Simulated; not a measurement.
# MgBr2O2H4, PBE0: a self-consistent calculation at fixed positions

Program: an electronic-structure code (development build), plane waves with its own PAW datasets. The cell is a known structure type with other elements put in, at an estimated volume. It was generated, and needn't be a real material.

## Input

Lengths are in Å, energies in eV and positions fractional. Keys for the starting density, mixing and convergence are left out.

```yaml
crystal:
  lattice:
    - [3.773429, 4.355453, 0.0]
    - [3.773429, -4.355453, 0.0]
    - [0.553362, 0.0, -3.667601]
  atoms:
    - { symbol: Mg, position: [0.0, 0.0, 0.0] }
    - { symbol: Br, position: [0.23723, 0.23723, 0.4412] }
    - { symbol: Br, position: [0.76277, 0.76277, 0.5588] }
    - { symbol: O, position: [0.2342, 0.7658, 0.0] }
    - { symbol: O, position: [0.7658, 0.2342, 0.0] }
    - { symbol: H, position: [0.40955, 0.80195, 0.977] }
    - { symbol: H, position: [0.19805, 0.59045, 0.023] }
    - { symbol: H, position: [0.59045, 0.19805, 0.023] }
    - { symbol: H, position: [0.80195, 0.40955, 0.977] }
kpoints:
  mp_grid: { grid: [2, 2, 4], shift: [0, 0, 0] }
magnetization:
  spin_polarized: false
scf:
  occupations: { method: fermi_dirac }
hamiltonian:
  pseudopotentials: { kind: paw }
  xc: pbe0
basis:
  ecutwfc: 420
```

## Result

The hybrid ran on the mesh above. Its free energy and density were then corrected to a 3×3×5 mesh, by adding the change that a PBE run showed between the two meshes.

- Free energy: -8698.2148 eV per cell, -966.4683 eV per atom (its zero depends on the PAW datasets)
- Valence electrons: 40
- k-points at the start of the run: 9
- Spin: not polarised

Electrons near each atom are the smooth valence density's integral over a sphere (radii in Å: Mg 1.40, Br 1.40, O 0.95, H 0.66). The spheres may overlap, only waves up to 11 Å⁻¹ are summed, and the values aren't ionic charges.

| Atom | Electrons |
|---|---|
| Mg 1 | 9.34 |
| Br 2 | 6.21 |
| Br 3 | 6.21 |
| O 4 | 6.01 |
| O 5 | 6.01 |
| H 6 | 0.97 |
| H 7 | 0.97 |
| H 8 | 0.97 |
| H 9 | 0.97 |

Long-wave Fourier components of the smooth valence density, as the integral over the cell of the density times exp(-iG·r), in electrons:

| h k l | d, Å | Re | Im |
|---|---|---|---|
| 0 1 0 | 5.667 | 9.91 | 0.00 |
| 1 0 0 | 5.667 | 9.91 | 0.00 |
| 1 -1 0 | 4.356 | 4.93 | 0.00 |
| 1 1 0 | 3.731 | 10.6 | 0.00 |
| 0 0 1 | 3.668 | 12.3 | 0.00 |
| 0 1 1 | 3.252 | 4.71 | 0.00 |
| 1 0 1 | 3.252 | 4.71 | 0.00 |
| 0 1 -1 | 2.931 | 9.05 | 0.00 |
| 1 0 -1 | 2.931 | 9.05 | 0.00 |
| 1 1 1 | 2.836 | 20.8 | 0.00 |
| 0 2 0 | 2.834 | -7.25 | 0.00 |
| 2 0 0 | 2.834 | -7.25 | 0.00 |
| 1 -1 1 | 2.805 | -7.63 | 0.00 |
| 1 -1 -1 | 2.805 | -7.63 | 0.00 |

This state isn't known to be the ground state.
